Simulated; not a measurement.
# Ag2As4, a composed functional: a self-consistent calculation at fixed positions

Program: an electronic-structure code (development build), plane waves with its own PAW datasets. The cell is a known structure type with other elements put in, at an estimated volume, with no exact symmetry. It was generated, and needn't be a real material.

## Input

Lengths are in Å, energies in eV and positions fractional. Keys for the starting density, mixing and convergence are left out.

```yaml
crystal:
  lattice:
    - [-0.03987882, 4.01301875, -0.03928221]
    - [4.04811658, -0.03987882, 0.03785757]
    - [1.93858649, 2.0545678, -6.94761198]
  atoms:
    - { symbol: Ag, position: [0.99705, 0.017194, 0.986389] }
    - { symbol: Ag, position: [0.787114, 0.242766, 0.448149] }
    - { symbol: As, position: [0.41686, 0.385709, 0.192992] }
    - { symbol: As, position: [0.209458, 0.591483, 0.652325] }
    - { symbol: As, position: [0.341006, 0.870895, 0.300288] }
    - { symbol: As, position: [0.520304, 0.614709, 0.858075] }
kpoints:
  mp_grid: { grid: [5, 5, 3], shift: [0.5, 0.0, 0.0] }
magnetization:
  spin_polarized: false
scf:
  occupations: { method: fermi_dirac, width: 0.0999 }
  lower_state_search: "off"
hamiltonian:
  pseudopotentials: { kind: paw }
  xc: { exchange: rpw86, correlation: none }
basis:
  ecutwfc: 420
```

## Result

- Free energy: -34506.5209 eV per cell, -5751.0868 eV per atom (its zero depends on the PAW datasets)
- Energy extrapolated to zero smearing: -34506.4777 eV per cell
- Valence electrons: 98
- k-points at the start of the run: 38
- Spin: not polarised

Electrons near each atom are the smooth valence density's integral over a sphere (radii in Å: Ag 1.40, As 1.40). The spheres may overlap, only waves up to 11 Å⁻¹ are summed, and the values aren't ionic charges.

| Atom | Electrons |
|---|---|
| Ag 1 | 18.04 |
| Ag 2 | 18.07 |
| As 3 | 14.85 |
| As 4 | 14.17 |
| As 5 | 14.75 |
| As 6 | 14.28 |

Long-wave Fourier components of the smooth valence density, as its integral over the cell times exp(-iG·r), in electrons:

| h k l | d, Å | Re | Im |
|---|---|---|---|
| 0 0 1 | 6.945 | 2.11 | -8.04 |
| 0 1 0 | 3.905 | -3.85 | -1.56 |
| 1 0 1 | 3.874 | -1.15 | 4.08 |
| 0 1 1 | 3.866 | -6.21 | -4.80 |
| 1 0 0 | 3.835 | -6.75 | -10.6 |
| 0 0 2 | 3.473 | 1.51 | 10.5 |
| 0 1 -1 | 3.075 | 20.5 | 18.7 |
| 1 0 2 | 3.061 | 10.9 | 18.1 |
| 0 1 2 | 3.019 | 15.3 | -3.37 |
| 1 0 -1 | 3.003 | 2.57 | -11.9 |
| 1 -1 0 | 2.877 | 1.27 | 13.2 |
| 1 1 1 | 2.822 | 0.55 | -3.07 |
| 1 -1 1 | 2.684 | 25.2 | 3.09 |
| 1 -1 -1 | 2.633 | 47.7 | -6.98 |

This state isn't known to be the ground state.
